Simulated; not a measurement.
# Te4Ag2Sb2, BLYP: a self-consistent calculation at fixed positions

Program: an electronic-structure code (development build), plane waves with its own PAW datasets. The cell is strained, with displaced atoms. It was generated, and needn't be a real material.

## Input

Lengths are in Å, energies in eV and positions fractional. Keys for the starting density, mixing and convergence are left out.

```yaml
crystal:
  lattice:
    - [6.34212, 3.666227, 0.016164]
    - [-2.127785, 3.690033, 0.007151]
    - [2.1214, 1.239809, 6.901559]
  atoms:
    - { symbol: Te, position: [0.251904, 0.49241, 0.748203] }
    - { symbol: Te, position: [0.757035, 0.011038, 0.755006] }
    - { symbol: Te, position: [0.259029, 0.01229, 0.249157] }
    - { symbol: Te, position: [0.756665, 0.513823, 0.241463] }
    - { symbol: Ag, position: [0.005157, 0.491689, 0.498605] }
    - { symbol: Ag, position: [0.499426, 0.992966, 0.499417] }
    - { symbol: Sb, position: [0.00158, 0.004474, 0.998591] }
    - { symbol: Sb, position: [0.503886, 0.492202, 0.995124] }
kpoints:
  mp_grid: { grid: [3, 4, 3], shift: [0.5, 0.0, 0.0] }
magnetization:
  spin_polarized: false
scf:
  occupations: { method: gaussian, width: 0.0228 }
  lower_state_search: "off"
hamiltonian:
  pseudopotentials: { kind: paw }
  xc: blyp
basis:
  ecutwfc: 420
```

## Result

- Free energy: -56202.2367 eV per cell, -7025.2796 eV per atom (its zero depends on the PAW datasets)
- Energy extrapolated to zero smearing: -56202.2356 eV per cell
- Valence electrons: 132
- k-points at the start of the run: 19
- Spin: not polarised

Electrons near each atom are the smooth valence density's integral over a sphere (radii in Å: Te 1.40, Ag 1.40, Sb 1.40). The spheres may overlap, only waves up to 11 Å⁻¹ are summed, and the values aren't ionic charges.

| Atom | Electrons |
|---|---|
| Te 1 | 14.16 |
| Te 2 | 14.17 |
| Te 3 | 14.16 |
| Te 4 | 14.16 |
| Ag 5 | 17.99 |
| Ag 6 | 17.98 |
| Sb 7 | 13.06 |
| Sb 8 | 13.05 |

Long-wave Fourier components of the smooth valence density, as the integral over the cell of the density times exp(-iG·r), in electrons:

| h k l | d, Å | Re | Im |
|---|---|---|---|
| 0 0 1 | 6.896 | -7.30 | 0.31 |
| 1 0 0 | 6.896 | 0.24 | -0.45 |
| 1 0 1 | 5.991 | 0.06 | 2.32 |
| 0 1 0 | 4.260 | 0.01 | -2.26 |
| 1 0 -1 | 4.216 | 0.06 | 1.55 |
| 0 1 1 | 3.629 | 1.34 | -0.81 |
| 1 -1 0 | 3.624 | -7.02 | 1.22 |
| 1 1 0 | 3.624 | -10.1 | -1.02 |
| 0 1 -1 | 3.619 | -1.43 | -0.42 |
| 1 0 2 | 3.610 | -0.06 | -0.59 |
| 2 0 1 | 3.609 | -8.06 | 0.33 |
| 1 1 1 | 3.476 | 5.44 | 4.55 |
| 1 -1 1 | 3.467 | 5.25 | -2.46 |
| 0 0 2 | 3.448 | 5.30 | 0.30 |

This state isn't known to be the ground state.
